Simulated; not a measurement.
# Pd2Si2Th, a composed functional: a self-consistent calculation at fixed positions

Program: an electronic-structure code (development build), plane waves with its own PAW datasets. The cell matches entry 1539346 of the Crystallography Open Database, at 1.007 times its volume per atom.

## Input

Lengths are in Å, energies in eV and positions fractional. Keys for the starting density, mixing and convergence are left out.

```yaml
crystal:
  lattice:
    - [0.0, 4.196682, 0.0]
    - [4.196682, 0.0, 0.0]
    - [2.098341, 2.098341, -4.971469]
  atoms:
    - { symbol: Pd, position: [0.75, 0.25, 0.5] }
    - { symbol: Pd, position: [0.25, 0.75, 0.5] }
    - { symbol: Si, position: [0.375, 0.375, 0.25] }
    - { symbol: Si, position: [0.625, 0.625, 0.75] }
    - { symbol: Th, position: [0.0, 0.0, 0.0] }
kpoints:
  mp_grid: { grid: [3, 3, 3], shift: [0, 0, 0] }
magnetization:
  spin_polarized: false
scf:
  occupations: { method: fermi_dirac }
hamiltonian:
  pseudopotentials: { kind: paw }
  xc: { preset: r2scan0, exx: 0.148 }
basis:
  ecutwfc: 500
```

## Result

The hybrid ran on the mesh above. Its free energy and density were then corrected to a 5×5×4 mesh, by adding the change that an r2SCAN run showed between the two meshes.

- Free energy: -28495.6640 eV per cell, -5699.1328 eV per atom (its zero depends on the PAW datasets)
- Valence electrons: 56
- k-points at the start of the run: 6
- Spin: not polarised

Electrons near each atom are the smooth valence density's integral over a sphere (radii in Å: Pd 1.40, Si 1.40, Th 1.40). The spheres may overlap, only waves up to 11 Å⁻¹ are summed, and the values aren't ionic charges.

| Atom | Electrons |
|---|---|
| Pd 1 | 17.69 |
| Pd 2 | 17.69 |
| Si 3 | 3.71 |
| Si 4 | 3.71 |
| Th 5 | 8.44 |

Long-wave Fourier components of the smooth valence density, as its integral over the cell times exp(-iG·r), in electrons:

| h k l | d, Å | Re | Im |
|---|---|---|---|
| 0 0 1 | 4.971 | -22.8 | 0.00 |
| 0 1 0 | 3.866 | 3.07 | 0.00 |
| 0 1 1 | 3.866 | 3.07 | 0.00 |
| 1 0 0 | 3.866 | 3.07 | 0.00 |
| 1 0 1 | 3.866 | 3.07 | 0.00 |
| 1 1 1 | 2.967 | -17.6 | 0.00 |
| 1 -1 0 | 2.967 | -17.6 | 0.00 |
| 0 1 2 | 2.601 | 3.51 | 0.00 |
| 0 1 -1 | 2.601 | 3.50 | 0.00 |
| 1 0 2 | 2.601 | 3.51 | 0.00 |
| 1 0 -1 | 2.601 | 3.50 | 0.00 |
| 1 1 0 | 2.548 | 22.6 | 0.00 |
| 1 1 2 | 2.548 | 22.6 | 0.00 |
| 1 -1 1 | 2.548 | 22.6 | 0.00 |

This state isn't known to be the ground state.
